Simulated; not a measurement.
# Cl2B2N2H10, PBE: a self-consistent calculation at fixed positions

Program: an electronic-structure code (development build), plane waves with its own PAW datasets. The cell is strained, with displaced atoms. It was generated, and needn't be a real material.

## Input

Lengths are in Å, energies in eV and positions fractional. Keys for the starting density, mixing and convergence are left out.

```yaml
crystal:
  lattice:
    - [3.316482, 3.059516, 0.120985]
    - [3.280135, -3.018382, 0.028663]
    - [-0.185113, -0.129236, -8.286604]
  atoms:
    - { symbol: Cl, position: [0.648475, 0.353302, 0.160321] }
    - { symbol: Cl, position: [0.33892, 0.646111, 0.663758] }
    - { symbol: B, position: [0.85309, 0.164374, 0.972774] }
    - { symbol: B, position: [0.135547, 0.867821, 0.487207] }
    - { symbol: "N", position: [0.096416, 0.881039, 0.034893] }
    - { symbol: "N", position: [0.907315, 0.101451, 0.546127] }
    - { symbol: H, position: [0.965075, 0.317423, 0.902123] }
    - { symbol: H, position: [0.040172, 0.677856, 0.408757] }
    - { symbol: H, position: [0.693925, 0.032626, 0.904027] }
    - { symbol: H, position: [0.328654, 0.958473, 0.39919] }
    - { symbol: H, position: [0.206227, 0.787586, 0.953714] }
    - { symbol: H, position: [0.778608, 0.236409, 0.453131] }
    - { symbol: H, position: [0.026326, 0.74034, 0.117134] }
    - { symbol: H, position: [0.983279, 0.26658, 0.616837] }
    - { symbol: H, position: [0.257886, 0.001191, 0.112932] }
    - { symbol: H, position: [0.738953, 0.006352, 0.616969] }
kpoints:
  mp_grid: { grid: [4, 4, 2], shift: [0.0, 0.0, 0.0] }
magnetization:
  spin_polarized: false
scf:
  occupations: { method: fermi_dirac }
  lower_state_search: "off"
hamiltonian:
  pseudopotentials: { kind: paw }
  xc: pbe
basis:
  ecutwfc: 420
```

## Result

- Free energy: -3403.5520 eV per cell, -212.7220 eV per atom (its zero depends on the PAW datasets)
- Energy extrapolated to zero smearing: -3403.5520 eV per cell
- Valence electrons: 40
- k-points at the start of the run: 20
- Spin: not polarised

Electrons near each atom are the smooth valence density's integral over a sphere (radii in Å: Cl 1.28, B 1.15, N 1.02, H 0.66). The spheres may overlap, only waves up to 11 Å⁻¹ are summed, and the values aren't ionic charges.

| Atom | Electrons |
|---|---|
| Cl 1 | 6.25 |
| Cl 2 | 6.30 |
| B 3 | 3.63 |
| B 4 | 3.77 |
| N 5 | 5.56 |
| N 6 | 5.53 |
| H 7 | 0.90 |
| H 8 | 0.84 |
| H 9 | 0.89 |
| H 10 | 0.76 |
| H 11 | 1.13 |
| H 12 | 0.81 |
| H 13 | 0.96 |
| H 14 | 0.98 |
| H 15 | 0.79 |
| H 16 | 0.81 |

Long-wave Fourier components of the smooth valence density, as its integral over the cell times exp(-iG·r), in electrons:

| h k l | d, Å | Re | Im |
|---|---|---|---|
| 0 0 1 | 8.277 | 0.20 | 0.64 |
| 1 0 0 | 4.492 | 6.38 | -0.26 |
| 0 1 0 | 4.443 | 5.16 | 0.13 |
| 0 0 2 | 4.139 | 9.16 | -10.4 |
| 1 0 -1 | 4.039 | -3.63 | 1.26 |
| 0 1 -1 | 3.927 | 2.68 | -1.56 |
| 0 1 1 | 3.901 | -3.37 | -0.96 |
| 1 0 1 | 3.864 | 3.10 | 2.43 |
| 1 1 0 | 3.296 | 18.7 | 0.45 |
| 1 0 -2 | 3.127 | 9.52 | -1.37 |
| 1 1 -1 | 3.110 | 0.40 | -0.03 |
| 0 1 -2 | 3.040 | 8.60 | -1.40 |
| 1 -1 0 | 3.038 | -4.25 | -0.31 |
| 0 1 2 | 3.016 | 8.60 | 1.89 |

This state isn't known to be the ground state.
